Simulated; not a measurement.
# F6MoNa, a composed functional: a self-consistent calculation at fixed positions

Program: an electronic-structure code (development build), plane waves with its own PAW datasets. The cell is a slab in vacuum. It was generated, and needn't be a real material.

## Input

Lengths are in Å, energies in eV and positions fractional. Keys for the starting density, mixing and convergence are left out.

```yaml
crystal:
  lattice:
    - [5.878743, 0.0, 0.0]
    - [2.817204, 5.025533, 0.0]
    - [0.0, 0.0, 20.7653495]
  atoms:
    - { symbol: F, position: [0.305632, 0.882417, 0.45714241] }
    - { symbol: F, position: [0.495711, 0.503705, 0.57827377] }
    - { symbol: F, position: [0.085272, 0.515476, 0.58358328] }
    - { symbol: F, position: [0.907985, 0.887759, 0.45675847] }
    - { symbol: F, position: [0.906371, 0.308015, 0.45775315] }
    - { symbol: F, position: [0.516892, 0.109288, 0.59066425] }
    - { symbol: Mo, position: [0.030252, 0.023259, 0.40933576] }
    - { symbol: Na, position: [0.662348, 0.722477, 0.51759388] }
kpoints:
  mp_grid: { grid: [4, 4, 1], shift: [0.0, 0.0, 0.0] }
magnetization:
  spin_polarized: false
scf:
  occupations: { method: gaussian, width: 0.0482 }
  lower_state_search: "off"
hamiltonian:
  pseudopotentials: { kind: paw }
  xc: { exchange: r2scan, correlation: pbe }
efield:
  axis: 3
  dipole_correction: true
basis:
  ecutwfc: 500
```

## Result

- Free energy: -11300.5861 eV per cell, -1412.5733 eV per atom (its zero depends on the PAW datasets)
- Energy extrapolated to zero smearing: -11300.5627 eV per cell
- Valence electrons: 65
- k-points at the start of the run: 10
- Spin: not polarised

Electrons near each atom are the smooth valence density's integral over a sphere (radii in Å: F 0.96, Mo 1.40, Na 1.40). The spheres may overlap, only waves up to 11 Å⁻¹ are summed, and the values aren't ionic charges.

| Atom | Electrons |
|---|---|
| F 1 | 6.87 |
| F 2 | 6.45 |
| F 3 | 6.44 |
| F 4 | 6.95 |
| F 5 | 6.84 |
| F 6 | 6.42 |
| Mo 7 | 14.60 |
| Na 8 | 8.24 |

Long-wave Fourier components of the smooth valence density, as the integral over the cell of the density times exp(-iG·r), in electrons:

| h k l | d, Å | Re | Im |
|---|---|---|---|
| 0 0 1 | 20.765 | -58.5 | -1.11 |
| 0 0 2 | 10.383 | 41.5 | 2.05 |
| 0 0 3 | 6.922 | -19.6 | -3.20 |
| 0 0 4 | 5.191 | -0.60 | 5.22 |
| 1 0 0 | 5.128 | 7.97 | 2.77 |
| 0 1 0 | 5.026 | 8.82 | 5.21 |
| 1 1 0 | 5.021 | 6.92 | -6.34 |
| 1 0 1 | 4.978 | -6.98 | -15.6 |
| 1 0 -1 | 4.978 | -6.70 | 8.84 |
| 0 1 1 | 4.885 | -6.63 | -17.3 |
| 0 1 -1 | 4.885 | -8.44 | 5.66 |
| 1 1 1 | 4.880 | -13.0 | -2.92 |
| 1 1 -1 | 4.880 | 1.71 | 16.4 |
| 1 0 2 | 4.598 | 4.27 | 25.5 |

This state isn't known to be the ground state.
